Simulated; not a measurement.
# Ag2Hg2As2S6, PBE: a self-consistent calculation at fixed positions

Program: an electronic-structure code (development build), plane waves with its own PAW datasets. The cell is strained, with displaced atoms. It was generated, and needn't be a real material.

## Input

Lengths are in Å, energies in eV and positions fractional. Keys for the starting density, mixing and convergence are left out.

```yaml
crystal:
  lattice:
    - [-7.974098, -0.093434, -0.004859]
    - [-1.52264, -5.806013, 3.069565]
    - [-1.386272, 5.737145, 3.004364]
  atoms:
    - { symbol: Ag, position: [0.758246, 0.981573, 0.029335] }
    - { symbol: Ag, position: [0.237109, 0.016382, 0.966116] }
    - { symbol: Hg, position: [0.203241, 0.721227, 0.361585] }
    - { symbol: Hg, position: [0.715118, 0.340504, 0.706167] }
    - { symbol: As, position: [0.714508, 0.685652, 0.389441] }
    - { symbol: As, position: [0.212125, 0.364405, 0.673668] }
    - { symbol: S, position: [0.580347, 0.428264, 0.450296] }
    - { symbol: S, position: [0.089995, 0.429043, 0.42421] }
    - { symbol: S, position: [0.023309, 0.163461, 0.733196] }
    - { symbol: S, position: [0.51982, 0.742042, 0.170223] }
    - { symbol: S, position: [0.557202, 0.030537, 0.778723] }
    - { symbol: S, position: [0.070963, 0.769459, 0.029856] }
kpoints:
  mp_grid: { grid: [3, 4, 4], shift: [0.0, 0.5, 0.5] }
magnetization:
  spin_polarized: false
scf:
  occupations: { method: fermi_dirac }
  lower_state_search: "off"
hamiltonian:
  pseudopotentials: { kind: paw }
  xc: pbe
basis:
  ecutwfc: 420
```

## Result

- Free energy: -57933.8866 eV per cell, -4827.8239 eV per atom (its zero depends on the PAW datasets)
- Energy extrapolated to zero smearing: -57933.8861 eV per cell
- Valence electrons: 144
- k-points at the start of the run: 24
- Spin: not polarised

Electrons near each atom are the smooth valence density's integral over a sphere (radii in Å: Ag 1.40, Hg 1.40, As 1.40, S 1.32). The spheres may overlap, only waves up to 11 Å⁻¹ are summed, and the values aren't ionic charges.

| Atom | Electrons |
|---|---|
| Ag 1 | 17.93 |
| Ag 2 | 17.95 |
| Hg 3 | 18.54 |
| Hg 4 | 18.57 |
| As 5 | 13.93 |
| As 6 | 14.02 |
| S 7 | 5.29 |
| S 8 | 5.33 |
| S 9 | 5.32 |
| S 10 | 5.22 |
| S 11 | 5.31 |
| S 12 | 5.32 |

Long-wave Fourier components of the smooth valence density, as the integral over the cell of the density times exp(-iG·r), in electrons:

| h k l | d, Å | Re | Im |
|---|---|---|---|
| 1 0 0 | 7.193 | 3.43 | -0.36 |
| 0 1 -1 | 5.770 | 1.58 | -0.43 |
| 1 1 0 | 5.465 | 7.85 | -1.95 |
| 0 1 0 | 5.401 | 6.03 | 5.14 |
| 1 0 1 | 5.352 | -2.18 | 1.30 |
| 0 0 1 | 5.351 | -0.39 | 7.64 |
| 1 1 -1 | 4.537 | -7.25 | 2.75 |
| 1 -1 1 | 4.465 | 8.80 | -2.06 |
| 2 1 0 | 3.744 | -4.69 | 9.61 |
| 2 0 1 | 3.687 | -1.78 | 9.35 |
| 1 0 -1 | 3.686 | 4.26 | 0.95 |
| 1 -1 0 | 3.683 | -3.67 | -1.31 |
| 2 0 0 | 3.597 | -58.0 | -36.9 |
| 1 1 1 | 3.367 | 4.65 | 0.58 |

This state isn't known to be the ground state.
